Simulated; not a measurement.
# Cs4Ag12Se8, a composed functional: a self-consistent calculation at fixed positions

Program: an electronic-structure code (development build), plane waves with its own PAW datasets. The cell is a crystal's, with a point defect. It was generated, and needn't be a real material. It carries a charge of +2 e.

## Input

Lengths are in Å, energies in eV and positions fractional. Keys for the starting density, mixing and convergence are left out.

```yaml
crystal:
  lattice:
    - [0.154594, 8.69198, -0.009259]
    - [8.20712, -2.027295, -0.170505]
    - [3.695749, 4.415618, -8.475613]
  atoms:
    - { symbol: Cs, position: [0.091954, 0.281074, 0.954151] }
    - { symbol: Cs, position: [0.592791, 0.275877, 0.950102] }
    - { symbol: Cs, position: [0.409738, 0.718449, 0.04983] }
    - { symbol: Cs, position: [0.913481, 0.731183, 0.041812] }
    - { symbol: Ag, position: [0.112805, 0.177975, 0.364721] }
    - { symbol: Ag, position: [0.616984, 0.180144, 0.352593] }
    - { symbol: Ag, position: [0.378452, 0.819334, 0.643948] }
    - { symbol: Ag, position: [0.890164, 0.821749, 0.632611] }
    - { symbol: Se, position: [0.374009, 0.040947, 0.776873] }
    - { symbol: Ag, position: [0.880006, 0.038241, 0.767418] }
    - { symbol: Se, position: [0.12947, 0.964913, 0.222699] }
    - { symbol: Se, position: [0.617092, 0.957213, 0.22689] }
    - { symbol: Ag, position: [0.230842, 0.115429, 0.595603] }
    - { symbol: Ag, position: [0.731757, 0.115697, 0.601451] }
    - { symbol: Ag, position: [0.27442, 0.89067, 0.399775] }
    - { symbol: Se, position: [0.770865, 0.894957, 0.401277] }
    - { symbol: Se, position: [0.441674, 0.391068, 0.315231] }
    - { symbol: Se, position: [0.939949, 0.387919, 0.312318] }
    - { symbol: Se, position: [0.068289, 0.612432, 0.680097] }
    - { symbol: Se, position: [0.567803, 0.61217, 0.684458] }
    - { symbol: Ag, position: [0.063648, 0.37586, 0.557564] }
    - { symbol: Ag, position: [0.566233, 0.375863, 0.55729] }
    - { symbol: Ag, position: [0.439367, 0.622326, 0.43892] }
    - { symbol: Ag, position: [0.937357, 0.618688, 0.437988] }
kpoints:
  mp_grid: { grid: [3, 3, 2], shift: [0.0, 0.5, 0.5] }
magnetization:
  spin_polarized: false
scf:
  occupations: { method: gaussian, width: 0.0189 }
  lower_state_search: "off"
hamiltonian:
  pseudopotentials: { kind: paw }
  xc: { exchange: { rpbe: 0.52, slater: 0.48 }, correlation: lyp }
total_charge: 2
basis:
  ecutwfc: 420
```

## Result

- Free energy: -155602.3921 eV per cell, -6483.4330 eV per atom (its zero depends on the PAW datasets)
- Energy extrapolated to zero smearing: -155602.3921 eV per cell
- Valence electrons: 390
- k-points at the start of the run: 9
- Spin: not polarised

Electrons near each atom are the smooth valence density's integral over a sphere (radii in Å: Cs 1.40, Ag 1.40, Se 1.40). The spheres may overlap, only waves up to 11 Å⁻¹ are summed, and the values aren't ionic charges.

| Atom | Electrons |
|---|---|
| Cs 1 | 6.66 |
| Cs 2 | 6.66 |
| Cs 3 | 6.66 |
| Cs 4 | 6.66 |
| Ag 5 | 18.08 |
| Ag 6 | 18.07 |
| Ag 7 | 18.05 |
| Ag 8 | 18.07 |
| Se 9 | 15.00 |
| Ag 10 | 18.16 |
| Se 11 | 14.96 |
| Se 12 | 15.02 |
| Ag 13 | 18.08 |
| Ag 14 | 18.08 |
| Ag 15 | 18.10 |
| Se 16 | 14.80 |
| Se 17 | 14.98 |
| Se 18 | 14.97 |
| Se 19 | 14.97 |
| Se 20 | 14.91 |
| Ag 21 | 18.04 |
| Ag 22 | 18.03 |
| Ag 23 | 18.04 |
| Ag 24 | 18.02 |

Long-wave Fourier components of the smooth valence density, as the integral over the cell of the density times exp(-iG·r), in electrons:

| h k l | d, Å | Re | Im |
|---|---|---|---|
| 0 0 1 | 8.393 | -154 | 2.91 |
| 1 0 1 | 7.902 | -4.44 | 5.92 |
| 0 1 0 | 7.512 | 41.3 | -4.24 |
| 0 1 1 | 7.283 | -9.08 | 6.69 |
| 1 0 0 | 7.197 | 2.16 | -2.26 |
| 1 -1 0 | 6.650 | -1.52 | -0.09 |
| 1 -1 1 | 5.557 | -1.74 | 4.49 |
| 1 1 1 | 5.339 | -5.61 | 5.23 |
| 1 0 2 | 4.932 | 4.00 | -5.55 |
| 1 -1 -1 | 4.925 | 3.08 | -2.47 |
| 0 1 -1 | 4.715 | 25.4 | -1.46 |
| 1 1 2 | 4.607 | 0.00 | -1.72 |
| 0 1 2 | 4.547 | -20.2 | -1.96 |
| 1 0 -1 | 4.428 | 0.49 | -2.12 |

This state isn't known to be the ground state.
